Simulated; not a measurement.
# Cu2Ge8Zr4, r2SCAN: a self-consistent calculation at fixed positions

Program: an electronic-structure code (development build), plane waves with its own PAW datasets. The cell is a known structure type with other elements put in, at an estimated volume. It was generated, and needn't be a real material.

## Input

Lengths are in Å, energies in eV and positions fractional. Keys for the starting density, mixing and convergence are left out.

```yaml
crystal:
  lattice:
    - [3.672189, 0.0, 0.0]
    - [1.836094, -16.093918, 0.0]
    - [0.0, 0.0, -3.663394]
  atoms:
    - { symbol: Cu, position: [0.75, 0.5, 0.75] }
    - { symbol: Cu, position: [0.25, 0.5, 0.25] }
    - { symbol: Ge, position: [0.475, 0.05, 0.75] }
    - { symbol: Ge, position: [0.525, 0.95, 0.25] }
    - { symbol: Ge, position: [0.204, 0.592, 0.75] }
    - { symbol: Ge, position: [0.796, 0.408, 0.25] }
    - { symbol: Ge, position: [0.885, 0.23, 0.75] }
    - { symbol: Ge, position: [0.115, 0.77, 0.25] }
    - { symbol: Ge, position: [0.615, 0.77, 0.75] }
    - { symbol: Ge, position: [0.385, 0.23, 0.25] }
    - { symbol: Zr, position: [0.325, 0.35, 0.75] }
    - { symbol: Zr, position: [0.675, 0.65, 0.25] }
    - { symbol: Zr, position: [0.05, 0.9, 0.75] }
    - { symbol: Zr, position: [0.95, 0.1, 0.25] }
kpoints:
  mp_grid: { grid: [5, 2, 5], shift: [0.0, 0.5, 0.5] }
magnetization:
  spin_polarized: false
scf:
  occupations: { method: fermi_dirac, width: 0.0753 }
  lower_state_search: "off"
hamiltonian:
  pseudopotentials: { kind: paw }
  xc: r2scan
basis:
  ecutwfc: 500
```

## Result

- Free energy: -64472.0448 eV per cell, -4605.1461 eV per atom (its zero depends on the PAW datasets)
- Energy extrapolated to zero smearing: -64472.0038 eV per cell
- Valence electrons: 198
- k-points at the start of the run: 15
- Spin: not polarised

Electrons near each atom are the smooth valence density's integral over a sphere (radii in Å: Cu 1.40, Ge 1.40, Zr 1.40). The spheres may overlap, only waves up to 11 Å⁻¹ are summed, and the values aren't ionic charges.

| Atom | Electrons |
|---|---|
| Cu 1 | 19.17 |
| Cu 2 | 19.17 |
| Ge 3 | 13.40 |
| Ge 4 | 13.40 |
| Ge 5 | 13.48 |
| Ge 6 | 13.48 |
| Ge 7 | 13.41 |
| Ge 8 | 13.41 |
| Ge 9 | 13.41 |
| Ge 10 | 13.41 |
| Zr 11 | 10.34 |
| Zr 12 | 10.34 |
| Zr 13 | 10.24 |
| Zr 14 | 10.24 |

Long-wave Fourier components of the smooth valence density, as its integral over the cell times exp(-iG·r), in electrons:

| h k l | d, Å | Re | Im |
|---|---|---|---|
| 0 1 0 | 16.094 | -22.4 | 0.00 |
| 0 2 0 | 8.047 | 17.3 | 0.00 |
| 0 3 0 | 5.365 | -22.3 | 0.00 |
| 0 4 0 | 4.024 | 37.8 | 0.00 |
| 1 0 0 | 3.648 | -7.84 | 0.00 |
| 1 1 0 | 3.648 | -7.84 | 0.00 |
| 0 1 1 | 3.572 | -1.83 | 0.00 |
| 0 1 -1 | 3.572 | 1.83 | 0.00 |
| 1 -1 0 | 3.474 | -12.7 | 0.00 |
| 1 2 0 | 3.474 | -12.8 | 0.00 |
| 0 2 1 | 3.334 | 5.60 | 0.00 |
| 0 2 -1 | 3.334 | -5.60 | 0.00 |
| 0 5 0 | 3.219 | 0.11 | 0.00 |
| 1 3 0 | 3.190 | -3.22 | 0.00 |

This state isn't known to be the ground state.
